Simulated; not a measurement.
# Hf2Si2Te2P, PBE: a self-consistent calculation at fixed positions

Program: an electronic-structure code (development build), plane waves with its own PAW datasets. The cell is a crystal's, with a point defect. It was generated, and needn't be a real material.

## Input

Lengths are in Å, energies in eV and positions fractional. Keys for the starting density, mixing and convergence are left out.

```yaml
crystal:
  lattice:
    - [3.816458, -0.0158, -0.006094]
    - [-0.0158, 3.785419, 0.002542]
    - [-0.016157, 0.006738, 10.067567]
  atoms:
    - { symbol: Hf, position: [0.008957, 0.50927, 0.204282] }
    - { symbol: Hf, position: [0.498592, 0.985204, 0.773345] }
    - { symbol: Si, position: [0.993539, 0.994879, 0.010967] }
    - { symbol: Si, position: [0.485243, 0.490973, 0.001994] }
    - { symbol: Te, position: [0.977861, 0.485623, 0.640764] }
    - { symbol: Te, position: [0.494858, 0.996576, 0.358662] }
    - { symbol: P, position: [0.000782, 0.033313, 0.526392] }
kpoints:
  mp_grid: { grid: [5, 5, 2], shift: [0.5, 0.0, 0.0] }
magnetization:
  spin_polarized: false
scf:
  occupations: { method: fermi_dirac }
  lower_state_search: "off"
hamiltonian:
  pseudopotentials: { kind: paw }
  xc: pbe
basis:
  ecutwfc: 420
```

## Result

- Free energy: -47427.7775 eV per cell, -6775.3968 eV per atom (its zero depends on the PAW datasets)
- Energy extrapolated to zero smearing: -47427.7269 eV per cell
- Valence electrons: 97
- k-points at the start of the run: 26
- Spin: not polarised

Electrons near each atom are the smooth valence density's integral over a sphere (radii in Å: Hf 1.40, Si 1.40, Te 1.40, P 1.39). The spheres may overlap, only waves up to 11 Å⁻¹ are summed, and the values aren't ionic charges.

| Atom | Electrons |
|---|---|
| Hf 1 | 23.94 |
| Hf 2 | 23.87 |
| Si 3 | 3.33 |
| Si 4 | 3.32 |
| Te 5 | 14.68 |
| Te 6 | 14.28 |
| P 7 | 5.35 |

Long-wave Fourier components of the smooth valence density, as its integral over the cell times exp(-iG·r), in electrons:

| h k l | d, Å | Re | Im |
|---|---|---|---|
| 0 0 1 | 10.068 | -5.69 | 1.15 |
| 0 0 2 | 5.034 | -36.4 | -7.19 |
| 1 0 0 | 3.816 | 2.48 | -0.23 |
| 0 1 0 | 3.785 | 2.69 | 1.63 |
| 1 0 -1 | 3.572 | 2.65 | 19.4 |
| 1 0 1 | 3.565 | -1.93 | -21.6 |
| 0 1 1 | 3.545 | -4.74 | 22.5 |
| 0 1 -1 | 3.542 | -5.39 | -19.4 |
| 0 0 3 | 3.356 | -3.11 | -3.91 |
| 1 0 -2 | 3.046 | 2.83 | 34.6 |
| 1 0 2 | 3.037 | 4.98 | -33.1 |
| 0 1 2 | 3.027 | -1.50 | 29.6 |
| 0 1 -2 | 3.023 | 0.63 | -34.9 |
| 1 -1 0 | 2.699 | -46.2 | 1.17 |

This state isn't known to be the ground state.
